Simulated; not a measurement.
# NaBa2ReO6, PBE: a self-consistent calculation at fixed positions

Program: an electronic-structure code (development build), plane waves with its own PAW datasets. The cell is strained, with displaced atoms. It was generated, and needn't be a real material.

## Input

Lengths are in Å, energies in eV and positions fractional. Keys for the starting density, mixing and convergence are left out.

```yaml
crystal:
  lattice:
    - [-0.012524, 4.224883, 4.286998]
    - [4.258047, 3.0e-05, 4.274444]
    - [4.30349, 4.257772, -0.045414]
  atoms:
    - { symbol: Na, position: [0.497757, 0.525859, 0.490533] }
    - { symbol: Ba, position: [0.243985, 0.247243, 0.25939] }
    - { symbol: Ba, position: [0.77112, 0.736398, 0.751188] }
    - { symbol: Re, position: [0.0024, 0.996412, 0.008691] }
    - { symbol: O, position: [0.766633, 0.226321, 0.236208] }
    - { symbol: O, position: [0.224709, 0.774258, 0.226537] }
    - { symbol: O, position: [0.21422, 0.765437, 0.781824] }
    - { symbol: O, position: [0.764227, 0.216685, 0.778236] }
    - { symbol: O, position: [0.226368, 0.225004, 0.774013] }
    - { symbol: O, position: [0.782723, 0.773362, 0.221054] }
kpoints:
  mp_grid: { grid: [4, 4, 4], shift: [0.5, 0.5, 0.0] }
magnetization:
  spin_polarized: false
scf:
  occupations: { method: fermi_dirac }
  lower_state_search: "off"
hamiltonian:
  pseudopotentials: { kind: paw }
  xc: pbe
basis:
  ecutwfc: 420
```

## Result

- Free energy: -27666.1034 eV per cell, -2766.6103 eV per atom (its zero depends on the PAW datasets)
- Energy extrapolated to zero smearing: -27666.1033 eV per cell
- Valence electrons: 80
- k-points at the start of the run: 32
- Spin: not polarised

Electrons near each atom are the smooth valence density's integral over a sphere (radii in Å: Na 1.40, Ba 1.40, Re 1.40, O 0.95). The spheres may overlap, only waves up to 11 Å⁻¹ are summed, and the values aren't ionic charges.

| Atom | Electrons |
|---|---|
| Na 1 | 8.51 |
| Ba 2 | 7.31 |
| Ba 3 | 7.31 |
| Re 4 | 14.46 |
| O 5 | 5.64 |
| O 6 | 5.70 |
| O 7 | 5.65 |
| O 8 | 5.63 |
| O 9 | 5.64 |
| O 10 | 5.69 |

Long-wave Fourier components of the smooth valence density, as its integral over the cell times exp(-iG·r), in electrons:

| h k l | d, Å | Re | Im |
|---|---|---|---|
| 0 0 1 | 4.986 | 8.44 | -1.08 |
| 1 0 0 | 4.935 | 9.73 | -0.18 |
| 1 1 1 | 4.917 | 7.27 | 0.30 |
| 0 1 0 | 4.916 | 8.18 | 1.54 |
| 1 1 0 | 4.303 | 18.0 | 0.76 |
| 0 1 1 | 4.287 | 17.9 | -0.63 |
| 1 0 1 | 4.241 | 18.0 | 0.41 |
| 1 0 -1 | 3.058 | 13.7 | -0.27 |
| 0 1 -1 | 3.032 | 13.3 | 0.20 |
| 1 1 2 | 3.026 | 13.1 | -1.43 |
| 1 2 1 | 3.017 | 12.9 | -1.48 |
| 2 1 1 | 3.009 | 13.1 | -1.13 |
| 1 -1 0 | 3.003 | 13.0 | -0.46 |
| 1 1 -1 | 2.607 | 0.35 | 2.21 |

This state isn't known to be the ground state.
